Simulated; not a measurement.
# TiS2Li, a composed functional: a self-consistent calculation at fixed positions

Program: an electronic-structure code (development build), plane waves with its own PAW datasets. The cell is a known structure type with other elements put in, at an estimated volume. It was generated, and needn't be a real material.

## Input

Lengths are in Å, energies in eV and positions fractional. Keys for the starting density, mixing and convergence are left out.

```yaml
crystal:
  lattice:
    - [1.754152, 3.038276, 0.0]
    - [-1.754152, 3.038276, 0.0]
    - [0.0, 0.0, 6.111108]
  atoms:
    - { symbol: Ti, position: [0.0, 0.0, 0.0], spin: 1.0 }
    - { symbol: S, position: [0.3333, 0.3334, 0.2247] }
    - { symbol: S, position: [0.6667, 0.6666, 0.7753] }
    - { symbol: Li, position: [0.0, 0.0, 0.5] }
kpoints:
  mp_grid: { grid: [6, 6, 3], shift: [0, 0, 0] }
magnetization:
  spin_polarized: true
scf:
  occupations: { method: fermi_dirac }
hamiltonian:
  pseudopotentials: { kind: paw }
  xc: { preset: r2scan0, exx: 0.233 }
basis:
  ecutwfc: 500
```

## Result

- Free energy: -4526.1730 eV per cell, -1131.5433 eV per atom (its zero depends on the PAW datasets)
- Energy extrapolated to zero smearing: -4526.1730 eV per cell
- Valence electrons: 27
- k-points at the start of the run: 34
- Spin: collinear
- Total spin moment of the cell: about 1.0 μB

Electrons near each atom are the smooth valence density's integral over a sphere (radii in Å: Ti 1.40, S 1.32, Li 1.40). The spheres may overlap, only waves up to 11 Å⁻¹ are summed, and the values aren't ionic charges. The spin moments are the program's own, from other spheres that don't overlap.

| Atom | Electrons | Spin moment, μB |
|---|---|---|
| Ti 1 | 11.00 | 0.78 |
| S 2 | 5.55 | 0.00 |
| S 3 | 5.55 | 0.00 |
| Li 4 | 2.68 | 0.00 |

Long-wave Fourier components of the smooth valence density, as its integral over the cell times exp(-iG·r), in electrons:

| h k l | d, Å | Re | Im |
|---|---|---|---|
| 0 0 1 | 6.111 | 9.36 | 0.00 |
| 0 0 2 | 3.056 | 3.83 | 0.00 |
| 0 1 0 | 3.038 | 6.43 | 0.00 |
| 1 0 0 | 3.038 | 6.44 | 0.00 |
| 1 1 0 | 3.038 | 6.44 | 0.00 |
| 0 1 1 | 2.721 | 0.78 | 0.00 |
| 0 1 -1 | 2.721 | 8.38 | 0.00 |
| 1 0 1 | 2.721 | 0.78 | 0.00 |
| 1 0 -1 | 2.721 | 8.38 | 0.00 |
| 1 1 1 | 2.721 | 8.38 | 0.00 |
| 1 1 -1 | 2.721 | 0.78 | 0.00 |
| 0 1 2 | 2.155 | 7.10 | 0.00 |
| 0 1 -2 | 2.155 | 8.46 | 0.00 |
| 1 0 2 | 2.155 | 7.10 | 0.00 |

This state isn't known to be the ground state. A hybrid can settle in a wrong state on a partly filled d or f shell, so these values are doubtful.
